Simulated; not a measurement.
# Fe2Si4Er4, PBE: a self-consistent calculation at fixed positions

Program: an electronic-structure code (development build), plane waves with its own PAW datasets. The cell is strained, with displaced atoms. It was generated, and needn't be a real material.

## Input

Lengths are in Å, energies in eV and positions fractional. Keys for the starting density, mixing and convergence are left out.

```yaml
crystal:
  lattice:
    - [-0.026576, 4.051303, 0.021931]
    - [5.214852, -2.059201, 0.026409]
    - [-0.556929, 1.98258, -8.547869]
  atoms:
    - { symbol: Fe, position: [0.245924, 0.941856, 0.395993] }
    - { symbol: Fe, position: [0.746804, 0.118465, 0.626789] }
    - { symbol: Si, position: [0.412459, 0.305828, 0.553901] }
    - { symbol: Si, position: [0.65238, 0.745942, 0.432547] }
    - { symbol: Si, position: [0.455719, 0.844874, 0.871923] }
    - { symbol: Si, position: [0.505215, 0.129035, 0.13488] }
    - { symbol: Er, position: [0.975894, 0.641, 0.676525] }
    - { symbol: Er, position: [0.028007, 0.364773, 0.318072] }
    - { symbol: Er, position: [0.175962, 0.24973, 0.88066] }
    - { symbol: Er, position: [0.832934, 0.738849, 0.0943] }
kpoints:
  mp_grid: { grid: [5, 4, 2], shift: [0.5, 0.0, 0.0] }
magnetization:
  spin_polarized: false
scf:
  occupations: { method: fermi_dirac }
  lower_state_search: "off"
hamiltonian:
  pseudopotentials: { kind: paw }
  xc: pbe
basis:
  ecutwfc: 420
```

## Result

- Free energy: -59853.3971 eV per cell, -5985.3397 eV per atom (its zero depends on the PAW datasets)
- Energy extrapolated to zero smearing: -59852.2887 eV per cell
- Valence electrons: 136
- k-points at the start of the run: 22
- Spin: not polarised

Electrons near each atom are the smooth valence density's integral over a sphere (radii in Å: Fe 1.40, Si 1.40, Er 1.40). The spheres may overlap, only waves up to 11 Å⁻¹ are summed, and the values aren't ionic charges.

| Atom | Electrons |
|---|---|
| Fe 1 | 16.04 |
| Fe 2 | 15.92 |
| Si 3 | 3.85 |
| Si 4 | 3.70 |
| Si 5 | 3.50 |
| Si 6 | 3.45 |
| Er 7 | 20.23 |
| Er 8 | 20.16 |
| Er 9 | 20.09 |
| Er 10 | 20.12 |

Long-wave Fourier components of the smooth valence density, as its integral over the cell times exp(-iG·r), in electrons:

| h k l | d, Å | Re | Im |
|---|---|---|---|
| 0 0 1 | 8.554 | -10.1 | 3.52 |
| 0 1 0 | 5.188 | 0.71 | -3.73 |
| 0 1 -1 | 4.582 | -11.5 | 3.71 |
| 0 1 1 | 4.303 | 0.65 | 4.05 |
| 0 0 2 | 4.277 | -8.27 | 0.34 |
| 1 -1 1 | 3.714 | 34.9 | 0.23 |
| 1 0 0 | 3.696 | 42.0 | -0.74 |
| 1 -1 0 | 3.689 | -1.46 | -5.04 |
| 1 0 1 | 3.642 | -4.33 | 1.51 |
| 0 1 -2 | 3.421 | -17.1 | 3.22 |
| 0 1 2 | 3.192 | 45.0 | 9.48 |
| 1 0 -1 | 3.190 | 0.93 | 1.73 |
| 1 -1 2 | 3.180 | -1.85 | 0.05 |
| 1 -1 -1 | 3.135 | 32.0 | 2.58 |

This state isn't known to be the ground state.
